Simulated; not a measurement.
# Al8H24S, a composed functional: a self-consistent calculation at fixed positions

Program: an electronic-structure code (development build), plane waves with its own PAW datasets. The cell is a crystal's, with a point defect. It was generated, and needn't be a real material.

## Input

Lengths are in Å, energies in eV and positions fractional. Keys for the starting density, mixing and convergence are left out.

```yaml
crystal:
  lattice:
    - [6.487034, -1.238566, -3.964652]
    - [2.191142, 6.38319, -3.977911]
    - [2.168665, 1.275467, 3.963331]
  atoms:
    - { symbol: Al, position: [0.00299, 0.992088, 0.004929] }
    - { symbol: Al, position: [0.48095, 0.505226, 0.002464] }
    - { symbol: Al, position: [0.504748, 0.996421, 0.482522] }
    - { symbol: Al, position: [0.991601, 0.497853, 0.494762] }
    - { symbol: Al, position: [0.753484, 0.243639, 0.484195] }
    - { symbol: Al, position: [0.256119, 0.745696, 0.494681] }
    - { symbol: Al, position: [0.243739, 0.245235, 0.991167] }
    - { symbol: Al, position: [0.748989, 0.74643, 0.000817] }
    - { symbol: H, position: [0.698691, 0.381348, 0.810457] }
    - { symbol: H, position: [0.202863, 0.853275, 0.82979] }
    - { symbol: H, position: [0.189621, 0.377813, 0.319271] }
    - { symbol: H, position: [0.686632, 0.868881, 0.298574] }
    - { symbol: H, position: [0.052453, 0.199928, 0.02107] }
    - { symbol: H, position: [0.558127, 0.690833, 0.00887] }
    - { symbol: H, position: [0.5559, 0.195624, 0.489189] }
    - { symbol: H, position: [0.062308, 0.690993, 0.492816] }
    - { symbol: H, position: [0.362053, 0.069594, 0.177324] }
    - { symbol: H, position: [0.880573, 0.558264, 0.166786] }
    - { symbol: H, position: [0.879386, 0.063641, 0.69755] }
    - { symbol: H, position: [0.374962, 0.563573, 0.677209] }
    - { symbol: H, position: [0.303186, 0.124201, 0.69948] }
    - { symbol: H, position: [0.819492, 0.621219, 0.685231] }
    - { symbol: H, position: [0.801638, 0.137474, 0.201947] }
    - { symbol: H, position: [0.307193, 0.616409, 0.188849] }
    - { symbol: H, position: [0.939861, 0.310077, 0.491682] }
    - { symbol: H, position: [0.440442, 0.81132, 0.51604] }
    - { symbol: H, position: [0.457521, 0.281295, 0.994688] }
    - { symbol: H, position: [0.94456, 0.809955, 0.003447] }
    - { symbol: H, position: [0.633164, 0.4353, 0.324151] }
    - { symbol: H, position: [0.124008, 0.934316, 0.313202] }
    - { symbol: H, position: [0.121691, 0.445339, 0.814569] }
    - { symbol: H, position: [0.619728, 0.941905, 0.825337] }
    - { symbol: S, position: [0.15536, 0.132348, 0.449682] }
kpoints:
  mp_grid: { grid: [3, 3, 4], shift: [0.0, 0.0, 0.0] }
magnetization:
  spin_polarized: false
scf:
  occupations: { method: fermi_dirac, width: 0.0174 }
  lower_state_search: "off"
hamiltonian:
  pseudopotentials: { kind: paw }
  xc: { exchange: { rpw86: 0.76, pbe: 0.24 }, correlation: pbesol }
basis:
  ecutwfc: 420
```

## Result

- Free energy: -5680.1838 eV per cell, -172.1268 eV per atom (its zero depends on the PAW datasets)
- Energy extrapolated to zero smearing: -5680.1837 eV per cell
- Valence electrons: 54
- k-points at the start of the run: 19
- Spin: not polarised

Electrons near each atom are the smooth valence density's integral over a sphere (radii in Å: Al 1.40, H 0.66, S 1.32). The spheres may overlap, only waves up to 11 Å⁻¹ are summed, and the values aren't ionic charges.

| Atom | Electrons |
|---|---|
| Al 1 | 2.54 |
| Al 2 | 2.38 |
| Al 3 | 2.47 |
| Al 4 | 2.60 |
| Al 5 | 2.71 |
| Al 6 | 2.61 |
| Al 7 | 2.71 |
| Al 8 | 2.56 |
| H 9 | 0.71 |
| H 10 | 0.74 |
| H 11 | 0.75 |
| H 12 | 0.79 |
| H 13 | 0.75 |
| H 14 | 0.76 |
| H 15 | 0.75 |
| H 16 | 0.75 |
| H 17 | 0.78 |
| H 18 | 0.77 |
| H 19 | 0.77 |
| H 20 | 0.78 |
| H 21 | 0.80 |
| H 22 | 0.78 |
| H 23 | 0.79 |
| H 24 | 0.79 |
| H 25 | 0.81 |
| H 26 | 0.77 |
| H 27 | 0.71 |
| H 28 | 0.77 |
| H 29 | 0.75 |
| H 30 | 0.81 |
| H 31 | 0.75 |
| H 32 | 0.74 |
| S 33 | 5.73 |

Long-wave Fourier components of the smooth valence density, as the integral over the cell of the density times exp(-iG·r), in electrons:

| h k l | d, Å | Re | Im |
|---|---|---|---|
| 0 1 0 | 7.282 | 3.20 | -3.66 |
| 1 0 0 | 7.153 | 3.08 | -4.40 |
| 1 1 0 | 6.386 | -1.18 | -4.96 |
| 0 0 1 | 4.670 | -3.75 | -1.87 |
| 1 -1 0 | 4.374 | 3.25 | -0.57 |
| 1 0 -1 | 4.033 | -1.23 | 3.47 |
| 0 1 -1 | 4.022 | -0.89 | 3.73 |
| 1 1 -1 | 3.966 | 1.22 | 3.30 |
| 1 2 0 | 3.857 | -3.26 | -1.46 |
| 0 1 1 | 3.846 | -3.02 | 1.81 |
| 2 1 0 | 3.800 | -3.25 | -1.40 |
| 1 0 1 | 3.799 | -2.63 | 2.05 |
| 0 2 0 | 3.641 | -0.90 | -3.58 |
| 1 1 1 | 3.600 | -0.55 | 3.44 |

This state isn't known to be the ground state.
